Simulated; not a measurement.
# V2Lu2O8Li2, a composed functional: a self-consistent calculation at fixed positions

Program: an electronic-structure code (development build), plane waves with its own PAW datasets. The cell is a known structure type with other elements put in, at an estimated volume. It was generated, and needn't be a real material.

## Input

Lengths are in Å, energies in eV and positions fractional. Keys for the starting density, mixing and convergence are left out.

```yaml
crystal:
  lattice:
    - [2.901574, 4.439925, 0.0]
    - [2.901574, -4.439925, 0.0]
    - [0.0, 0.0, -6.431892]
  atoms:
    - { symbol: V, position: [0.851, 0.149, 0.75] }
    - { symbol: V, position: [0.149, 0.851, 0.25] }
    - { symbol: Lu, position: [0.5, 0.5, 0.0] }
    - { symbol: Lu, position: [0.5, 0.5, 0.5] }
    - { symbol: O, position: [0.7335, 0.7717, 0.75] }
    - { symbol: O, position: [0.2665, 0.2283, 0.25] }
    - { symbol: O, position: [0.7717, 0.7335, 0.25] }
    - { symbol: O, position: [0.2283, 0.2665, 0.75] }
    - { symbol: O, position: [0.2584, 0.7416, 0.4686] }
    - { symbol: O, position: [0.7416, 0.2584, 0.9686] }
    - { symbol: O, position: [0.7416, 0.2584, 0.5314] }
    - { symbol: O, position: [0.2584, 0.7416, 0.0314] }
    - { symbol: Li, position: [0.1641, 0.8359, 0.75] }
    - { symbol: Li, position: [0.8359, 0.1641, 0.25] }
kpoints:
  mp_grid: { grid: [4, 4, 3], shift: [0.0, 0.0, 0.5] }
magnetization:
  spin_polarized: false
scf:
  occupations: { method: fermi_dirac }
  lower_state_search: "off"
hamiltonian:
  pseudopotentials: { kind: paw }
  xc: { exchange: r2scan, correlation: pbe }
basis:
  ecutwfc: 500
```

## Result

- Free energy: -40295.5153 eV per cell, -2878.2511 eV per atom (its zero depends on the PAW datasets)
- Energy extrapolated to zero smearing: -40295.3343 eV per cell
- Valence electrons: 130
- k-points at the start of the run: 14
- Spin: not polarised

Electrons near each atom are the smooth valence density's integral over a sphere (radii in Å: V 1.40, Lu 1.40, O 0.95, Li 1.40). The spheres may overlap, only waves up to 11 Å⁻¹ are summed, and the values aren't ionic charges.

| Atom | Electrons |
|---|---|
| V 1 | 14.16 |
| V 2 | 14.16 |
| Lu 3 | 23.26 |
| Lu 4 | 23.26 |
| O 5 | 5.83 |
| O 6 | 5.83 |
| O 7 | 5.83 |
| O 8 | 5.83 |
| O 9 | 5.83 |
| O 10 | 5.83 |
| O 11 | 5.83 |
| O 12 | 5.83 |
| Li 13 | 3.13 |
| Li 14 | 3.13 |

Long-wave Fourier components of the smooth valence density, as its integral over the cell times exp(-iG·r), in electrons:

| h k l | d, Å | Re | Im |
|---|---|---|---|
| 0 1 0 | 4.858 | -28.1 | 0.00 |
| 1 0 0 | 4.858 | -28.1 | 0.00 |
| 1 -1 0 | 4.440 | 32.3 | 0.00 |
| 0 1 1 | 3.876 | 15.8 | 0.00 |
| 0 1 -1 | 3.876 | -15.8 | 0.00 |
| 1 0 1 | 3.876 | -15.8 | 0.00 |
| 1 0 -1 | 3.876 | 15.8 | 0.00 |
| 1 -1 1 | 3.654 | -18.4 | 0.00 |
| 1 -1 -1 | 3.654 | 18.4 | 0.00 |
| 0 0 2 | 3.216 | 13.3 | 0.00 |
| 1 1 0 | 2.902 | 53.4 | 0.00 |
| 0 1 2 | 2.682 | -44.1 | 0.00 |
| 0 1 -2 | 2.682 | -44.1 | 0.00 |
| 1 0 2 | 2.682 | -44.1 | 0.00 |

This state isn't known to be the ground state.
